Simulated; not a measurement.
# Cu2O4H4, r2SCAN: a self-consistent calculation at fixed positions

Program: an electronic-structure code (development build), plane waves with its own PAW datasets. The cell matches entry 9007849 of the Crystallography Open Database, at 1.015 times its volume per atom.

## Input

Lengths are in Å, energies in eV and positions fractional. Keys for the starting density, mixing and convergence are left out.

```yaml
crystal:
  lattice:
    - [1.48091607, 5.32297645, 0.0]
    - [1.48091607, -5.32297645, 0.0]
    - [0.0, 0.0, -5.28267599]
  atoms:
    - { symbol: Cu, position: [0.182, 0.818, 0.75] }
    - { symbol: Cu, position: [0.818, 0.182, 0.25] }
    - { symbol: O, position: [0.5583, 0.4417, 0.7466] }
    - { symbol: O, position: [0.4417, 0.5583, 0.2466] }
    - { symbol: O, position: [0.7994, 0.2006, 0.8033] }
    - { symbol: O, position: [0.2006, 0.7994, 0.3033] }
    - { symbol: H, position: [0.5058, 0.4942, 0.5882] }
    - { symbol: H, position: [0.4942, 0.5058, 0.0882] }
    - { symbol: H, position: [0.9001, 0.0999, 0.8086] }
    - { symbol: H, position: [0.0999, 0.9001, 0.3086] }
kpoints:
  mp_grid: { grid: [6, 6, 4], shift: [0.5, 0.5, 0.0] }
magnetization:
  spin_polarized: false
scf:
  occupations: { method: fermi_dirac }
  lower_state_search: "off"
hamiltonian:
  pseudopotentials: { kind: paw }
  xc: r2scan
basis:
  ecutwfc: 500
```

## Result

- Free energy: -15597.8075 eV per cell, -1559.7808 eV per atom (its zero depends on the PAW datasets)
- Energy extrapolated to zero smearing: -15597.7410 eV per cell
- Valence electrons: 66
- k-points at the start of the run: 36
- Spin: not polarised

Electrons near each atom are the smooth valence density's integral over a sphere (radii in Å: Cu 1.40, O 0.95, H 0.66). The spheres may overlap, only waves up to 11 Å⁻¹ are summed, and the values aren't ionic charges.

| Atom | Electrons |
|---|---|
| Cu 1 | 18.90 |
| Cu 2 | 18.90 |
| O 3 | 5.82 |
| O 4 | 5.82 |
| O 5 | 5.77 |
| O 6 | 5.77 |
| H 7 | 0.95 |
| H 8 | 0.95 |
| H 9 | 0.81 |
| H 10 | 0.81 |

Long-wave Fourier components of the smooth valence density, as its integral over the cell times exp(-iG·r), in electrons:

| h k l | d, Å | Re | Im |
|---|---|---|---|
| 1 -1 0 | 5.323 | -21.3 | 0.00 |
| 1 -1 1 | 3.750 | 23.9 | 2.60 |
| 1 -1 -1 | 3.750 | -23.9 | 2.60 |
| 0 1 0 | 2.853 | 6.05 | 0.00 |
| 1 0 0 | 2.853 | 6.05 | 0.00 |
| 2 -2 0 | 2.662 | -0.08 | 0.00 |
| 0 0 2 | 2.641 | -42.0 | 4.46 |
| 0 1 1 | 2.511 | -13.9 | -2.49 |
| 0 1 -1 | 2.511 | 13.9 | -2.49 |
| 1 0 1 | 2.511 | 13.9 | 2.49 |
| 1 0 -1 | 2.511 | -13.9 | 2.49 |
| 2 -2 1 | 2.377 | -11.7 | -1.88 |
| 2 -2 -1 | 2.377 | 11.7 | -1.88 |
| 1 -1 2 | 2.366 | 16.0 | -4.43 |

This state isn't known to be the ground state.
